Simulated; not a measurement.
# Pt3S4Cs2, BLYP: a self-consistent calculation at fixed positions

Program: an electronic-structure code (development build), plane waves with its own PAW datasets. The cell is a slab in vacuum. It was generated, and needn't be a real material.

## Input

Lengths are in Å, energies in eV and positions fractional. Keys for the starting density, mixing and convergence are left out.

```yaml
crystal:
  lattice:
    - [6.023946, 0.0, 0.0]
    - [-3.040957, -5.483212, 0.0]
    - [0.0, 0.0, 21.29179878]
  atoms:
    - { symbol: Pt, position: [0.788374, 0.755567, 0.50411868] }
    - { symbol: S, position: [0.90156, 0.600547, 0.56006474] }
    - { symbol: S, position: [0.625129, 0.928163, 0.42095034] }
    - { symbol: S, position: [0.92911, 0.600224, 0.42113279] }
    - { symbol: S, position: [0.583061, 0.904253, 0.57845339] }
    - { symbol: Pt, position: [0.260913, 0.738228, 0.49505857] }
    - { symbol: Pt, position: [0.758642, 0.252876, 0.4921541] }
    - { symbol: Cs, position: [0.251335, 0.23998, 0.39921474] }
    - { symbol: Cs, position: [0.262941, 0.264828, 0.60078526] }
kpoints:
  mp_grid: { grid: [4, 4, 1], shift: [0.5, 0.0, 0.0] }
magnetization:
  spin_polarized: false
scf:
  occupations: { method: gaussian, width: 0.0708 }
  lower_state_search: "off"
hamiltonian:
  pseudopotentials: { kind: paw }
  xc: blyp
efield:
  axis: 3
  dipole_correction: true
basis:
  ecutwfc: 420
```

## Result

- Free energy: -52656.0000 eV per cell, -5850.6667 eV per atom (its zero depends on the PAW datasets)
- Energy extrapolated to zero smearing: -52656.0000 eV per cell
- Valence electrons: 96
- k-points at the start of the run: 8
- Spin: not polarised

Electrons near each atom are the smooth valence density's integral over a sphere (radii in Å: Pt 1.40, S 1.32, Cs 1.40). The spheres may overlap, only waves up to 11 Å⁻¹ are summed, and the values aren't ionic charges.

| Atom | Electrons |
|---|---|
| Pt 1 | 17.71 |
| S 2 | 6.50 |
| S 3 | 5.44 |
| S 4 | 5.47 |
| S 5 | 5.31 |
| Pt 6 | 17.12 |
| Pt 7 | 17.05 |
| Cs 8 | 6.70 |
| Cs 9 | 6.69 |

Long-wave Fourier components of the smooth valence density, as its integral over the cell times exp(-iG·r), in electrons:

| h k l | d, Å | Re | Im |
|---|---|---|---|
| 0 0 1 | 21.292 | -88.7 | -1.64 |
| 0 0 2 | 10.646 | 69.9 | 2.77 |
| 0 0 3 | 7.097 | -47.6 | -3.14 |
| 0 1 0 | 5.483 | -0.46 | 13.3 |
| 0 0 4 | 5.323 | 29.5 | 2.87 |
| 0 1 1 | 5.310 | 0.01 | -14.7 |
| 0 1 -1 | 5.310 | 1.38 | -14.1 |
| 1 -1 0 | 5.292 | -10.6 | -0.57 |
| 1 0 0 | 5.268 | 3.44 | 13.0 |
| 1 -1 1 | 5.135 | 11.7 | 2.60 |
| 1 -1 -1 | 5.135 | 12.3 | -1.12 |
| 1 0 1 | 5.114 | -3.32 | -15.1 |
| 1 0 -1 | 5.114 | -3.93 | -12.9 |
| 0 1 2 | 4.875 | 0.16 | 17.3 |

This state isn't known to be the ground state.
